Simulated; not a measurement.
# Se2Ho2, PBE: a self-consistent calculation at fixed positions

Program: an electronic-structure code (development build), plane waves with its own PAW datasets. The cell matches entry 1538304 of the Crystallography Open Database, at 0.967 times its volume per atom.

## Input

Lengths are in Å, energies in eV and positions fractional. Keys for the starting density, mixing and convergence are left out.

```yaml
crystal:
  lattice:
    - [2.80174936, 2.80174936, 5.60349872]
    - [5.60349872, 2.80174936, 2.80174936]
    - [2.80174936, 5.60349872, 2.80174936]
  atoms:
    - { symbol: Se, position: [0.25, 0.25, 0.25], spin: 0.0 }
    - { symbol: Se, position: [0.75, 0.75, 0.75], spin: 0.0 }
    - { symbol: Ho, position: [0.0, 0.0, 0.0], spin: 4.0 }
    - { symbol: Ho, position: [0.5, 0.5, 0.5], spin: -4.0 }
kpoints:
  mp_grid: { grid: [5, 5, 5], shift: [0.0, 0.0, 0.0] }
magnetization:
  spin_polarized: true
scf:
  occupations: { method: cold, width: 0.0444 }
hamiltonian:
  pseudopotentials: { kind: paw }
  xc: pbe
basis:
  ecutwfc: 420
```

## Result

- Free energy: -33584.1553 eV per cell, -8396.0388 eV per atom (its zero depends on the PAW datasets)
- Energy extrapolated to zero smearing: -33584.1552 eV per cell
- Valence electrons: 74
- k-points at the start of the run: 63 (the crystal's symmetry wasn't imposed)
- Spin: collinear
- Total spin moment of the cell: about 0.0 μB

Electrons near each atom are the smooth valence density's integral over a sphere (radii in Å: Se 1.40, Ho 1.40). The spheres may overlap, only waves up to 11 Å⁻¹ are summed, and the values aren't ionic charges. The spin moments are the program's own, from other spheres that don't overlap.

| Atom | Electrons | Spin moment, μB |
|---|---|---|
| Se 1 | 15.30 | 0.00 |
| Se 2 | 15.30 | 0.00 |
| Ho 3 | 19.05 | 3.41 |
| Ho 4 | 19.05 | -3.41 |

Long-wave Fourier components of the smooth valence density, as its integral over the cell times exp(-iG·r), in electrons:

| h k l | d, Å | Re | Im |
|---|---|---|---|
| 2 2 2 | 3.235 | 5.58 | 0.00 |
| 0 1 1 | 3.235 | 5.58 | 0.00 |
| 1 0 1 | 3.235 | 5.58 | 0.00 |
| 1 1 0 | 3.235 | 5.58 | 0.00 |
| 1 2 1 | 2.802 | 46.7 | 0.00 |
| 1 1 2 | 2.802 | 46.7 | 0.00 |
| 2 1 1 | 2.802 | 46.7 | 0.00 |
| 2 3 3 | 1.981 | 34.0 | 0.00 |
| 3 3 2 | 1.981 | 34.0 | 0.00 |
| 0 1 -1 | 1.981 | 34.0 | 0.00 |
| 1 0 -1 | 1.981 | 34.0 | 0.00 |
| 1 -1 0 | 1.981 | 34.0 | 0.00 |
| 3 2 3 | 1.981 | 34.0 | 0.00 |
| 0 2 0 | 1.690 | 2.04 | 0.00 |

This state isn't known to be the ground state. An open f shell has many self-consistent states, and a run often ends in a higher one.
